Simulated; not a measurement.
# Am2Br2O2, a composed functional: a self-consistent calculation at fixed positions

Program: an electronic-structure code (development build), plane waves with its own PAW datasets. The cell matches entry 1530991 of the Crystallography Open Database, at 1.023 times its volume per atom.

## Input

Lengths are in Å, energies in eV and positions fractional. Keys for the starting density, mixing and convergence are left out.

```yaml
crystal:
  lattice:
    - [4.012505, 0.0, 0.0]
    - [0.0, 4.012505, 0.0]
    - [0.0, 0.0, 7.702559]
  atoms:
    - { symbol: Am, position: [0.0, 0.5, 0.1789], spin: 6.0 }
    - { symbol: Am, position: [0.5, 0.0, 0.8211], spin: -6.0 }
    - { symbol: Br, position: [0.0, 0.5, 0.6183] }
    - { symbol: Br, position: [0.5, 0.0, 0.3817] }
    - { symbol: O, position: [0.0, 0.0, 0.0] }
    - { symbol: O, position: [0.5, 0.5, 0.0] }
kpoints:
  mp_grid: { grid: [5, 5, 3], shift: [0, 0, 0] }
magnetization:
  spin_polarized: true
scf:
  occupations: { method: methfessel_paxton, width: 0.0106 }
hamiltonian:
  pseudopotentials: { kind: paw }
  xc:
    exchange: hjs_pbesol
    correlation: pbesol
    exx: { coeff: 0.269, omega: 0.235 }
basis:
  ecutwfc: 420
```

## Result

- Free energy: -37581.4155 eV per cell, -6263.5692 eV per atom (its zero depends on the PAW datasets)
- Energy extrapolated to zero smearing: -37581.4155 eV per cell
- Valence electrons: 60
- k-points at the start of the run: 12
- Spin: collinear
- Total spin moment of the cell: about 0.0 μB

Electrons near each atom are the smooth valence density's integral over a sphere (radii in Å: Am 1.40, Br 1.40, O 0.95). The spheres may overlap, only waves up to 11 Å⁻¹ are summed, and the values aren't ionic charges. The spin moments are the program's own, from other spheres that don't overlap.

| Atom | Electrons | Spin moment, μB |
|---|---|---|
| Am 1 | 14.17 | 5.54 |
| Am 2 | 14.17 | -5.54 |
| Br 3 | 6.14 | 0.01 |
| Br 4 | 6.14 | -0.01 |
| O 5 | 5.67 | 0.00 |
| O 6 | 5.67 | 0.00 |

Long-wave Fourier components of the smooth valence density, as the integral over the cell of the density times exp(-iG·r), in electrons:

| h k l | d, Å | Re | Im |
|---|---|---|---|
| 0 0 1 | 7.703 | 15.6 | 0.00 |
| 0 0 2 | 3.851 | -2.39 | 0.00 |
| 0 1 1 | 3.559 | 0.00 | 13.1 |
| 0 1 -1 | 3.559 | 0.00 | -13.1 |
| 1 0 1 | 3.559 | 0.00 | -13.1 |
| 1 0 -1 | 3.559 | 0.00 | 13.1 |
| 1 1 0 | 2.837 | -12.5 | 0.00 |
| 1 -1 0 | 2.837 | -12.5 | 0.00 |
| 0 1 2 | 2.779 | 0.00 | 17.2 |
| 0 1 -2 | 2.779 | 0.00 | -17.2 |
| 1 0 2 | 2.779 | 0.00 | -17.2 |
| 1 0 -2 | 2.779 | 0.00 | 17.2 |
| 1 1 1 | 2.662 | 5.20 | 0.00 |
| 1 1 -1 | 2.662 | 5.20 | 0.00 |

This state isn't known to be the ground state. An open f shell has many self-consistent states, and a run often ends in a higher one.
